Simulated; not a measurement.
# Rh2Ca2Bi, PBE: a self-consistent calculation at fixed positions

Program: an electronic-structure code (development build), plane waves with its own PAW datasets. The cell is a known structure type with other elements put in, at an estimated volume. It was generated, and needn't be a real material.

## Input

Lengths are in Å, energies in eV and positions fractional. Keys for the starting density, mixing and convergence are left out.

```yaml
crystal:
  lattice:
    - [0.0, 4.135579, 0.0]
    - [4.135579, 0.0, 0.0]
    - [2.067789, 2.067789, -6.603538]
  atoms:
    - { symbol: Rh, position: [0.25, 0.75, 0.5] }
    - { symbol: Rh, position: [0.75, 0.25, 0.5] }
    - { symbol: Ca, position: [0.344, 0.344, 0.312] }
    - { symbol: Ca, position: [0.656, 0.656, 0.688] }
    - { symbol: Bi, position: [0.0, 0.0, 0.0] }
kpoints:
  mp_grid: { grid: [5, 5, 3], shift: [0.5, 0.5, 0.0] }
magnetization:
  spin_polarized: false
scf:
  occupations: { method: fermi_dirac }
  lower_state_search: "off"
hamiltonian:
  pseudopotentials: { kind: paw }
  xc: pbe
basis:
  ecutwfc: 420
```

## Result

- Free energy: -28833.0585 eV per cell, -5766.6117 eV per atom (its zero depends on the PAW datasets)
- Energy extrapolated to zero smearing: -28833.0108 eV per cell
- Valence electrons: 69
- k-points at the start of the run: 24
- Spin: not polarised

Electrons near each atom are the smooth valence density's integral over a sphere (radii in Å: Rh 1.40, Ca 1.40, Bi 1.40). The spheres may overlap, only waves up to 11 Å⁻¹ are summed, and the values aren't ionic charges.

| Atom | Electrons |
|---|---|
| Rh 1 | 16.54 |
| Rh 2 | 16.54 |
| Ca 3 | 9.23 |
| Ca 4 | 9.23 |
| Bi 5 | 12.71 |

Long-wave Fourier components of the smooth valence density, as its integral over the cell times exp(-iG·r), in electrons:

| h k l | d, Å | Re | Im |
|---|---|---|---|
| 0 0 1 | 6.604 | -24.5 | 0.00 |
| 0 1 0 | 3.947 | 2.41 | 0.00 |
| 0 1 1 | 3.947 | 2.42 | 0.00 |
| 1 0 0 | 3.947 | 2.41 | 0.00 |
| 1 0 1 | 3.947 | 2.42 | 0.00 |
| 0 0 2 | 3.302 | 23.1 | 0.00 |
| 0 1 2 | 3.014 | 19.1 | 0.00 |
| 0 1 -1 | 3.014 | 19.1 | 0.00 |
| 1 0 2 | 3.014 | 19.1 | 0.00 |
| 1 0 -1 | 3.014 | 19.1 | 0.00 |
| 1 1 1 | 2.924 | -2.46 | 0.00 |
| 1 -1 0 | 2.924 | -2.46 | 0.00 |
| 1 1 0 | 2.674 | 22.3 | 0.00 |
| 1 1 2 | 2.674 | 22.4 | 0.00 |

This state isn't known to be the ground state.
